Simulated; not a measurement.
# Ce4Pt4Ge8, a composed functional +U: a self-consistent calculation at fixed positions

Program: an electronic-structure code (development build), plane waves with its own PAW datasets. The cell is a slab in vacuum. It was generated, and needn't be a real material.

## Input

Lengths are in Å, energies in eV and positions fractional. Keys for the starting density, mixing and convergence are left out.

```yaml
crystal:
  lattice:
    - [4.2914, 0.0, 0.0]
    - [0.026221, -4.22338, 0.0]
    - [0.0, 0.0, 32.70602036]
  atoms:
    - { symbol: Ce, position: [0.585863, 0.732573, 0.40703652] }
    - { symbol: Ce, position: [0.100272, 0.771728, 0.66201265] }
    - { symbol: Ce, position: [0.054391, 0.265438, 0.25989099] }
    - { symbol: Ce, position: [0.600176, 0.226023, 0.51661944] }
    - { symbol: Pt, position: [0.558603, 0.745334, 0.30199293] }
    - { symbol: Pt, position: [0.093111, 0.757849, 0.55754661] }
    - { symbol: Pt, position: [0.06729, 0.256979, 0.36816538] }
    - { symbol: Pt, position: [0.598708, 0.2317, 0.621449] }
    - { symbol: Ge, position: [0.102375, 0.742917, 0.33292791] }
    - { symbol: Ge, position: [0.610046, 0.749087, 0.59122612] }
    - { symbol: Ge, position: [0.565099, 0.269206, 0.33492257] }
    - { symbol: Ge, position: [0.090306, 0.244387, 0.59112619] }
    - { symbol: Ge, position: [0.081355, 0.738394, 0.48546021] }
    - { symbol: Ge, position: [0.621621, 0.714751, 0.74010901] }
    - { symbol: Ge, position: [0.083191, 0.252299, 0.43962781] }
    - { symbol: Ge, position: [0.599379, 0.208737, 0.69353855] }
kpoints:
  mp_grid: { grid: [4, 4, 1], shift: [0.0, 0.0, 0.0] }
magnetization:
  spin_polarized: false
scf:
  occupations: { method: fermi_dirac }
hamiltonian:
  pseudopotentials: { kind: paw }
  xc: { exchange: r2scan, correlation: pbe }
  hubbard: { projectors: atomic, sites: [{ species: Ce, l: f, u_eff: 2.74 }] }
efield:
  axis: 3
  dipole_correction: true
basis:
  ecutwfc: 500
```

## Result

- Free energy: -110916.7358 eV per cell, -6932.2960 eV per atom (its zero depends on the PAW datasets)
- Energy extrapolated to zero smearing: -110916.4552 eV per cell
- Valence electrons: 232
- k-points at the start of the run: 10
- Spin: not polarised

Electrons near each atom are the smooth valence density's integral over a sphere (radii in Å: Ce 1.40, Pt 1.40, Ge 1.40). The spheres may overlap, only waves up to 11 Å⁻¹ are summed, and the values aren't ionic charges.

| Atom | Electrons |
|---|---|
| Ce 1 | 9.30 |
| Ce 2 | 9.29 |
| Ce 3 | 9.25 |
| Ce 4 | 9.31 |
| Pt 5 | 17.51 |
| Pt 6 | 17.57 |
| Pt 7 | 17.55 |
| Pt 8 | 17.66 |
| Ge 9 | 13.80 |
| Ge 10 | 13.81 |
| Ge 11 | 13.73 |
| Ge 12 | 13.78 |
| Ge 13 | 13.25 |
| Ge 14 | 12.66 |
| Ge 15 | 13.27 |
| Ge 16 | 13.21 |

Eigenvalues of the Hubbard occupation matrices (for one spin):

- Ce 1 4f: 0.01 0.01 0.02 0.02 0.02 0.04 0.42
- Ce 2 4f: 0.01 0.01 0.02 0.02 0.02 0.04 0.40
- Ce 3 4f: 0.01 0.01 0.01 0.01 0.01 0.02 0.54
- Ce 4 4f: 0.01 0.01 0.02 0.02 0.03 0.03 0.42

Long-wave Fourier components of the smooth valence density, as the integral over the cell of the density times exp(-iG·r), in electrons:

| h k l | d, Å | Re | Im |
|---|---|---|---|
| 0 0 1 | 32.706 | -146 | -6.93 |
| 0 0 2 | 16.353 | -5.13 | -1.40 |
| 0 0 3 | 10.902 | 62.5 | 22.3 |
| 0 0 4 | 8.177 | -23.7 | -36.5 |
| 0 0 5 | 6.541 | -8.13 | 26.0 |
| 0 0 6 | 5.451 | -2.94 | 6.16 |
| 0 0 7 | 4.672 | 14.6 | -33.6 |
| 1 0 0 | 4.291 | 2.18 | 3.20 |
| 1 0 1 | 4.255 | -33.8 | -12.5 |
| 1 0 -1 | 4.255 | 3.81 | 26.3 |
| 0 1 0 | 4.223 | -0.21 | 0.40 |
| 0 1 1 | 4.189 | -5.58 | 8.71 |
| 0 1 -1 | 4.189 | 2.91 | -4.07 |
| 1 0 2 | 4.151 | 46.0 | -6.51 |

This state isn't known to be the ground state. Spin polarisation was switched off, and a magnetic state may lie much lower.
